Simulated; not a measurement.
# CoPt2Cr, PBE: a self-consistent calculation at fixed positions

Program: an electronic-structure code (development build), plane waves with its own PAW datasets. The cell matches entry 1525473 of the Crystallography Open Database, at 0.984 times its volume per atom.

## Input

Lengths are in Å, energies in eV and positions fractional. Keys for the starting density, mixing and convergence are left out.

```yaml
crystal:
  lattice:
    - [3.798601, 0.0, 0.0]
    - [0.0, 3.798601, 0.0]
    - [0.0, 0.0, 3.725991]
  atoms:
    - { symbol: Co, position: [0.5, 0.5, 0.0] }
    - { symbol: Pt, position: [0.0, 0.5, 0.5] }
    - { symbol: Pt, position: [0.5, 0.0, 0.5] }
    - { symbol: Cr, position: [0.0, 0.0, 0.0] }
kpoints:
  mp_grid: { grid: [5, 5, 5], shift: [0.0, 0.0, 0.5] }
magnetization:
  spin_polarized: false
scf:
  occupations: { method: fermi_dirac }
  lower_state_search: "off"
hamiltonian:
  pseudopotentials: { kind: paw }
  xc: pbe
basis:
  ecutwfc: 420
```

## Result

- Free energy: -33550.1483 eV per cell, -8387.5371 eV per atom (its zero depends on the PAW datasets)
- Energy extrapolated to zero smearing: -33550.0147 eV per cell
- Valence electrons: 67
- k-points at the start of the run: 18
- Spin: not polarised

Electrons near each atom are the smooth valence density's integral over a sphere (radii in Å: Co 1.39, Pt 1.40, Cr 1.40). The spheres may overlap, only waves up to 11 Å⁻¹ are summed, and the values aren't ionic charges.

| Atom | Electrons |
|---|---|
| Co 1 | 16.88 |
| Pt 2 | 17.25 |
| Pt 3 | 17.25 |
| Cr 4 | 13.59 |

Long-wave Fourier components of the smooth valence density, as its integral over the cell times exp(-iG·r), in electrons:

| h k l | d, Å | Re | Im |
|---|---|---|---|
| 0 1 0 | 3.799 | -3.26 | 0.00 |
| 1 0 0 | 3.799 | -3.26 | 0.00 |
| 0 0 1 | 3.726 | -1.12 | 0.00 |
| 1 1 0 | 2.686 | 1.14 | 0.00 |
| 1 -1 0 | 2.686 | 1.14 | 0.00 |
| 0 1 1 | 2.660 | -3.21 | 0.00 |
| 0 1 -1 | 2.660 | -3.21 | 0.00 |
| 1 0 1 | 2.660 | -3.21 | 0.00 |
| 1 0 -1 | 2.660 | -3.21 | 0.00 |
| 1 1 1 | 2.179 | 32.0 | 0.00 |
| 1 1 -1 | 2.179 | 32.0 | 0.00 |
| 1 -1 1 | 2.179 | 32.0 | 0.00 |
| 1 -1 -1 | 2.179 | 32.0 | 0.00 |
| 0 2 0 | 1.899 | 26.8 | 0.00 |

This state isn't known to be the ground state.
